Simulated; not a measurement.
# TaAs2, PBE: a self-consistent calculation at fixed positions

Program: an electronic-structure code (development build), plane waves with its own PAW datasets. The cell is a known structure type with other elements put in, at an estimated volume. It was generated, and needn't be a real material.

## Input

Lengths are in Å, energies in eV and positions fractional. Keys for the starting density, mixing and convergence are left out.

```yaml
crystal:
  lattice:
    - [0.0, 3.019771, 3.019771]
    - [3.019771, 0.0, 3.019771]
    - [3.019771, 3.019771, 0.0]
  atoms:
    - { symbol: Ta, position: [0.0, 0.0, 0.0] }
    - { symbol: As, position: [0.25, 0.25, 0.25] }
    - { symbol: As, position: [0.75, 0.75, 0.75] }
kpoints:
  mp_grid: { grid: [5, 5, 5], shift: [0.0, 0.0, 0.0] }
magnetization:
  spin_polarized: false
scf:
  occupations: { method: fermi_dirac }
  lower_state_search: "off"
hamiltonian:
  pseudopotentials: { kind: paw }
  xc: pbe
basis:
  ecutwfc: 420
```

## Result

- Free energy: -19643.7460 eV per cell, -6547.9153 eV per atom (its zero depends on the PAW datasets)
- Energy extrapolated to zero smearing: -19643.7089 eV per cell
- Valence electrons: 43
- k-points at the start of the run: 10
- Spin: not polarised

Electrons near each atom are the smooth valence density's integral over a sphere (radii in Å: Ta 1.40, As 1.40). The spheres may overlap, only waves up to 11 Å⁻¹ are summed, and the values aren't ionic charges.

| Atom | Electrons |
|---|---|
| Ta 1 | 11.47 |
| As 2 | 14.37 |
| As 3 | 14.37 |

Long-wave Fourier components of the smooth valence density, as its integral over the cell times exp(-iG·r), in electrons:

| h k l | d, Å | Re | Im |
|---|---|---|---|
| 0 0 1 | 3.487 | 7.70 | 0.00 |
| 0 1 0 | 3.487 | 7.70 | 0.00 |
| 1 0 0 | 3.487 | 7.70 | 0.00 |
| 1 1 1 | 3.487 | 7.70 | 0.00 |
| 0 1 1 | 3.020 | -13.6 | 0.00 |
| 1 0 1 | 3.020 | -13.6 | 0.00 |
| 1 1 0 | 3.020 | -13.6 | 0.00 |
| 0 1 -1 | 2.135 | 19.2 | 0.00 |
| 1 0 -1 | 2.135 | 19.2 | 0.00 |
| 1 1 2 | 2.135 | 19.2 | 0.00 |
| 1 2 1 | 2.135 | 19.2 | 0.00 |
| 1 -1 0 | 2.135 | 19.2 | 0.00 |
| 2 1 1 | 2.135 | 19.2 | 0.00 |
| 0 1 2 | 1.821 | 2.71 | 0.00 |

This state isn't known to be the ground state.
